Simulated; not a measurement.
# Sn4Se4, PBE: a self-consistent calculation at fixed positions

Program: an electronic-structure code (development build), plane waves with its own PAW datasets. The cell is a known structure type with other elements put in, at an estimated volume. It was generated, and needn't be a real material.

## Input

Lengths are in Å, energies in eV and positions fractional. Keys for the starting density, mixing and convergence are left out.

```yaml
crystal:
  lattice:
    - [3.98291, 0.0, 0.0]
    - [-1.991455, 3.449305, 0.0]
    - [0.0, 0.0, 16.943867]
  atoms:
    - { symbol: Sn, position: [0.33333, 0.66667, 0.177] }
    - { symbol: Sn, position: [0.66666, 0.33333, 0.677] }
    - { symbol: Sn, position: [0.33333, 0.66667, 0.323] }
    - { symbol: Sn, position: [0.66667, 0.33334, 0.823] }
    - { symbol: Se, position: [0.33333, 0.66667, 0.6] }
    - { symbol: Se, position: [0.66666, 0.33333, 0.1] }
    - { symbol: Se, position: [0.33333, 0.66667, 0.9] }
    - { symbol: Se, position: [0.66667, 0.33334, 0.4] }
kpoints:
  mp_grid: { grid: [5, 5, 1], shift: [0.0, 0.0, 0.0] }
magnetization:
  spin_polarized: false
scf:
  occupations: { method: fermi_dirac, width: 0.0166 }
  lower_state_search: "off"
hamiltonian:
  pseudopotentials: { kind: paw }
  xc: pbe
basis:
  ecutwfc: 420
```

## Result

- Free energy: -45971.2458 eV per cell, -5746.4057 eV per atom (its zero depends on the PAW datasets)
- Energy extrapolated to zero smearing: -45971.2381 eV per cell
- Valence electrons: 120
- k-points at the start of the run: 5
- Spin: not polarised

Electrons near each atom are the smooth valence density's integral over a sphere (radii in Å: Sn 1.40, Se 1.40). The spheres may overlap, only waves up to 11 Å⁻¹ are summed, and the values aren't ionic charges.

| Atom | Electrons |
|---|---|
| Sn 1 | 12.41 |
| Sn 2 | 12.41 |
| Sn 3 | 12.41 |
| Sn 4 | 12.41 |
| Se 5 | 14.97 |
| Se 6 | 14.97 |
| Se 7 | 14.97 |
| Se 8 | 14.97 |

Long-wave Fourier components of the smooth valence density, as its integral over the cell times exp(-iG·r), in electrons:

| h k l | d, Å | Re | Im |
|---|---|---|---|
| 0 0 2 | 8.472 | -12.5 | 0.00 |
| 0 0 4 | 4.236 | -52.4 | 0.00 |
| 0 1 0 | 3.449 | -41.6 | 0.00 |
| 1 0 0 | 3.449 | -41.6 | 0.00 |
| 1 -1 0 | 3.449 | -41.6 | 0.00 |
| 0 1 1 | 3.380 | 3.95 | 0.00 |
| 0 1 -1 | 3.380 | -3.95 | 0.00 |
| 1 0 1 | 3.380 | -3.95 | 0.00 |
| 1 0 -1 | 3.380 | 3.95 | 0.00 |
| 1 -1 1 | 3.380 | 3.95 | 0.00 |
| 1 -1 -1 | 3.380 | -3.95 | 0.00 |
| 0 1 2 | 3.195 | 3.46 | 0.00 |
| 0 1 -2 | 3.195 | 3.46 | 0.00 |
| 1 0 2 | 3.195 | 3.46 | 0.00 |

This state isn't known to be the ground state.
